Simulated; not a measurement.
# Na2Mn2Cl5, r2SCAN: a self-consistent calculation at fixed positions

Program: an electronic-structure code (development build), plane waves with its own PAW datasets. The cell is a crystal's, with a point defect. It was generated, and needn't be a real material.

## Input

Lengths are in Å, energies in eV and positions fractional. Keys for the starting density, mixing and convergence are left out.

```yaml
crystal:
  lattice:
    - [6.631736, 0.217955, 0.070714]
    - [-3.127114, 5.474219, -0.090934]
    - [-3.186334, 1.691633, 6.230888]
  atoms:
    - { symbol: Na, position: [0.154194, 0.858511, 0.421844] }
    - { symbol: Na, position: [0.866544, 0.15832, 0.567287] }
    - { symbol: Mn, position: [0.330341, 0.659115, 0.020322] }
    - { symbol: Mn, position: [0.645098, 0.345871, 0.962107] }
    - { symbol: Cl, position: [0.460226, 0.939188, 0.237605] }
    - { symbol: Cl, position: [0.079421, 0.29863, 0.220878] }
    - { symbol: Cl, position: [0.725613, 0.536195, 0.244289] }
    - { symbol: Cl, position: [0.548009, 0.055421, 0.766409] }
    - { symbol: Cl, position: [0.27962, 0.437539, 0.785694] }
kpoints:
  mp_grid: { grid: [3, 4, 3], shift: [0.5, 0.0, 0.5] }
magnetization:
  spin_polarized: false
scf:
  occupations: { method: fermi_dirac }
  lower_state_search: "off"
hamiltonian:
  pseudopotentials: { kind: paw }
  xc: r2scan
basis:
  ecutwfc: 500
```

## Result

- Free energy: -16209.1675 eV per cell, -1801.0186 eV per atom (its zero depends on the PAW datasets)
- Energy extrapolated to zero smearing: -16209.0195 eV per cell
- Valence electrons: 83
- k-points at the start of the run: 19
- Spin: not polarised

Electrons near each atom are the smooth valence density's integral over a sphere (radii in Å: Na 1.40, Mn 1.40, Cl 1.28). The spheres may overlap, only waves up to 11 Å⁻¹ are summed, and the values aren't ionic charges.

| Atom | Electrons |
|---|---|
| Na 1 | 8.24 |
| Na 2 | 8.22 |
| Mn 3 | 14.07 |
| Mn 4 | 14.01 |
| Cl 5 | 6.25 |
| Cl 6 | 6.23 |
| Cl 7 | 6.24 |
| Cl 8 | 6.24 |
| Cl 9 | 6.27 |

Long-wave Fourier components of the smooth valence density, as its integral over the cell times exp(-iG·r), in electrons:

| h k l | d, Å | Re | Im |
|---|---|---|---|
| 0 0 1 | 6.283 | 15.8 | -5.37 |
| 1 0 0 | 5.615 | -12.9 | -4.29 |
| 0 1 0 | 5.375 | -7.15 | -6.60 |
| 1 -1 -1 | 5.266 | -0.41 | 1.19 |
| 1 0 -1 | 4.961 | -18.6 | 3.64 |
| 1 -1 0 | 4.832 | -18.9 | 4.53 |
| 0 1 1 | 4.754 | -11.0 | 0.33 |
| 1 0 1 | 3.690 | -24.6 | -6.85 |
| 0 1 -1 | 3.635 | -30.6 | -0.61 |
| 1 -1 -2 | 3.537 | -24.5 | -2.65 |
| 1 1 0 | 3.337 | 25.1 | -3.14 |
| 2 -1 -1 | 3.310 | 28.2 | 4.25 |
| 1 0 -2 | 3.159 | -3.47 | 3.43 |
| 1 -1 1 | 3.158 | -9.40 | 0.31 |

This state isn't known to be the ground state.
